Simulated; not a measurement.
# BeTe, r2SCAN: a self-consistent calculation at fixed positions

Program: an electronic-structure code (development build), plane waves with its own PAW datasets. The cell is a known structure type with other elements put in, at an estimated volume, with no exact symmetry. It was generated, and needn't be a real material.

## Input

Lengths are in Å, energies in eV and positions fractional. Keys for the starting density, mixing and convergence are left out.

```yaml
crystal:
  lattice:
    - [-0.01401861, 2.77706353, 2.70566052]
    - [2.71548925, 0.01260865, 2.67903226]
    - [2.69016495, 2.72511198, 0.03793294]
  atoms:
    - { symbol: Be, position: [0.00413, 0.00409, 0.015631] }
    - { symbol: Te, position: [0.245828, 0.256411, 0.250563] }
kpoints:
  mp_grid: { grid: [6, 6, 6], shift: [0.5, 0.0, 0.5] }
magnetization:
  spin_polarized: false
scf:
  occupations: { method: gaussian, width: 0.05 }
  lower_state_search: "off"
hamiltonian:
  pseudopotentials: { kind: paw }
  xc: r2scan
basis:
  ecutwfc: 500
```

## Result

- Free energy: -7088.9079 eV per cell, -3544.4539 eV per atom (its zero depends on the PAW datasets)
- Energy extrapolated to zero smearing: -7088.9079 eV per cell
- Valence electrons: 18
- k-points at the start of the run: 108
- Spin: not polarised

Electrons near each atom are the smooth valence density's integral over a sphere (radii in Å: Be 1.31, Te 1.40). The spheres may overlap, only waves up to 11 Å⁻¹ are summed, and the values aren't ionic charges.

| Atom | Electrons |
|---|---|
| Be 1 | 2.21 |
| Te 2 | 14.42 |

Long-wave Fourier components of the smooth valence density, as its integral over the cell times exp(-iG·r), in electrons:

| h k l | d, Å | Re | Im |
|---|---|---|---|
| 1 0 0 | 3.163 | 0.93 | -9.89 |
| 1 1 1 | 3.142 | 0.83 | 9.72 |
| 0 1 0 | 3.122 | 0.26 | -9.77 |
| 0 0 1 | 3.084 | 0.59 | -9.71 |
| 1 0 1 | 2.744 | -8.25 | -0.25 |
| 0 1 1 | 2.710 | -8.15 | 0.33 |
| 1 1 0 | 2.673 | -8.06 | 0.09 |
| 1 -1 0 | 1.942 | 5.73 | 0.37 |
| 2 1 1 | 1.938 | 5.72 | 0.04 |
| 1 1 2 | 1.914 | 5.60 | -0.12 |
| 1 2 1 | 1.907 | 5.55 | -0.32 |
| 1 0 -1 | 1.899 | 5.56 | 0.16 |
| 0 1 -1 | 1.892 | 5.51 | -0.20 |
| 2 0 1 | 1.666 | -0.34 | 4.49 |

This state isn't known to be the ground state.
